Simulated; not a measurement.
# Se2CrAg, a composed functional: a self-consistent calculation at fixed positions

Program: an electronic-structure code (development build), plane waves with its own PAW datasets. The cell is strained, with displaced atoms. It was generated, and needn't be a real material.

## Input

Lengths are in Å, energies in eV and positions fractional. Keys for the starting density, mixing and convergence are left out.

```yaml
crystal:
  lattice:
    - [3.723224, -0.008699, 0.035499]
    - [-1.869145, 3.27553, -0.013246]
    - [-1.796093, 1.10471, 7.181887]
  atoms:
    - { symbol: Se, position: [0.123985, 0.886187, 0.40089], spin: 0.0 }
    - { symbol: Cr, position: [0.763535, 0.247219, 0.199611], spin: 3.0 }
    - { symbol: Ag, position: [0.253114, 0.715522, 0.787532], spin: 0.0 }
    - { symbol: Se, position: [1.5e-05, 0.00568, 0.005538], spin: 0.0 }
kpoints:
  mp_grid: { grid: [3, 3, 2], shift: [0, 0, 0] }
magnetization:
  spin_polarized: true
scf:
  occupations: { method: fermi_dirac }
hamiltonian:
  pseudopotentials: { kind: paw }
  xc:
    exchange: hjs_pbesol
    correlation: pbesol
    exx: { coeff: 0.244, omega: 0.225 }
basis:
  ecutwfc: 420
```

## Result

The hybrid ran on the mesh above. Its free energy and density were then corrected to a 6×6×3 mesh, by adding the change that a PBEsol run showed between the two meshes.

- Free energy: -21776.5315 eV per cell, -5444.1329 eV per atom (its zero depends on the PAW datasets)
- Valence electrons: 65
- k-points at the start of the run: 10
- Spin: collinear
- Total spin moment of the cell: about 3.0 μB

Electrons near each atom are the smooth valence density's integral over a sphere (radii in Å: Se 1.40, Cr 1.40, Ag 1.40). The spheres may overlap, only waves up to 11 Å⁻¹ are summed, and the values aren't ionic charges. The spin moments are the program's own, from other spheres that don't overlap.

| Atom | Electrons | Spin moment, μB |
|---|---|---|
| Se 1 | 15.04 | -0.28 |
| Cr 2 | 13.21 | 3.20 |
| Ag 3 | 18.00 | -0.03 |
| Se 4 | 15.25 | -0.18 |

Long-wave Fourier components of the smooth valence density, as its integral over the cell times exp(-iG·r), in electrons:

| h k l | d, Å | Re | Im |
|---|---|---|---|
| 0 0 1 | 7.197 | 10.8 | -4.31 |
| 0 0 2 | 3.599 | -5.05 | 10.9 |
| 0 1 0 | 3.233 | 17.3 | 10.2 |
| 1 0 0 | 3.202 | 20.0 | -11.5 |
| 1 -1 -1 | 3.199 | 13.2 | 14.8 |
| 0 1 1 | 3.133 | -13.5 | -14.6 |
| 1 -1 0 | 3.118 | -10.2 | -6.62 |
| 1 0 -1 | 3.079 | -12.1 | 12.2 |
| 0 1 -1 | 2.794 | 19.4 | 1.71 |
| 1 0 1 | 2.793 | 20.4 | 0.23 |
| 1 -1 -2 | 2.761 | 18.9 | -6.10 |
| 1 -1 1 | 2.612 | -3.43 | 5.72 |
| 0 1 2 | 2.611 | -1.98 | 3.81 |
| 1 0 -2 | 2.564 | -4.99 | -4.28 |

This state isn't known to be the ground state.
